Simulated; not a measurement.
# Sc2Co2O8, a composed functional: a self-consistent calculation at fixed positions

Program: an electronic-structure code (development build), plane waves with its own PAW datasets. The cell is a known structure type with other elements put in, at an estimated volume. It was generated, and needn't be a real material.

## Input

Lengths are in Å, energies in eV and positions fractional. Keys for the starting density, mixing and convergence are left out.

```yaml
crystal:
  lattice:
    - [0.0, 3.82279562, 0.0]
    - [6.14269381, -1.9113973, 0.0]
    - [1.98935185, 0.0, -6.21846091]
  atoms:
    - { symbol: Sc, position: [0.1055, 0.211, 0.7673] }
    - { symbol: Sc, position: [0.8945, 0.789, 0.2327] }
    - { symbol: Co, position: [0.1996, 0.3992, 0.1824] }
    - { symbol: Co, position: [0.8004, 0.6008, 0.8176] }
    - { symbol: O, position: [0.141, 0.282, 0.474] }
    - { symbol: O, position: [0.859, 0.718, 0.526] }
    - { symbol: O, position: [0.262, 0.524, 0.86] }
    - { symbol: O, position: [0.738, 0.476, 0.14] }
    - { symbol: O, position: [0.058, 0.116, 0.134] }
    - { symbol: O, position: [0.942, 0.884, 0.866] }
    - { symbol: O, position: [0.64, 0.28, 0.8] }
    - { symbol: O, position: [0.36, 0.72, 0.2] }
kpoints:
  mp_grid: { grid: [5, 3, 3], shift: [0.0, 0.5, 0.5] }
magnetization:
  spin_polarized: false
scf:
  occupations: { method: methfessel_paxton, width: 0.0714 }
  lower_state_search: "off"
hamiltonian:
  pseudopotentials: { kind: paw }
  xc:
    exchange: { pbe: { weight: 1.0, kappa: 0.898, mu: 0.2476 } }
    correlation: lyp
basis:
  ecutwfc: 420
```

## Result

- Free energy: -19133.3383 eV per cell, -1594.4449 eV per atom (its zero depends on the PAW datasets)
- Energy extrapolated to zero smearing: -19133.3376 eV per cell
- Valence electrons: 104
- k-points at the start of the run: 23
- Spin: not polarised

Electrons near each atom are the smooth valence density's integral over a sphere (radii in Å: Sc 1.40, Co 1.39, O 0.95). The spheres may overlap, only waves up to 11 Å⁻¹ are summed, and the values aren't ionic charges.

| Atom | Electrons |
|---|---|
| Sc 1 | 10.75 |
| Sc 2 | 10.75 |
| Co 3 | 17.52 |
| Co 4 | 17.52 |
| O 5 | 5.62 |
| O 6 | 5.62 |
| O 7 | 5.64 |
| O 8 | 5.64 |
| O 9 | 5.65 |
| O 10 | 5.65 |
| O 11 | 5.66 |
| O 12 | 5.66 |

Long-wave Fourier components of the smooth valence density, as its integral over the cell times exp(-iG·r), in electrons:

| h k l | d, Å | Re | Im |
|---|---|---|---|
| 0 0 1 | 6.218 | 21.7 | 0.00 |
| 0 1 0 | 5.851 | -27.2 | 0.00 |
| 0 1 1 | 5.108 | -6.82 | 0.00 |
| 0 1 -1 | 3.731 | -9.80 | 0.00 |
| 1 0 0 | 3.634 | 28.2 | 0.00 |
| 1 -1 0 | 3.634 | 28.2 | 0.00 |
| 1 0 1 | 3.275 | -15.2 | 0.00 |
| 1 -1 -1 | 3.275 | -15.2 | 0.00 |
| 0 1 2 | 3.176 | 3.26 | 0.00 |
| 0 0 2 | 3.109 | -30.7 | 0.00 |
| 0 2 1 | 3.026 | 33.6 | 0.00 |
| 1 0 -1 | 3.016 | 18.9 | 0.00 |
| 1 -1 1 | 3.016 | 18.9 | 0.00 |
| 0 2 0 | 2.925 | -10.7 | 0.00 |

This state isn't known to be the ground state.
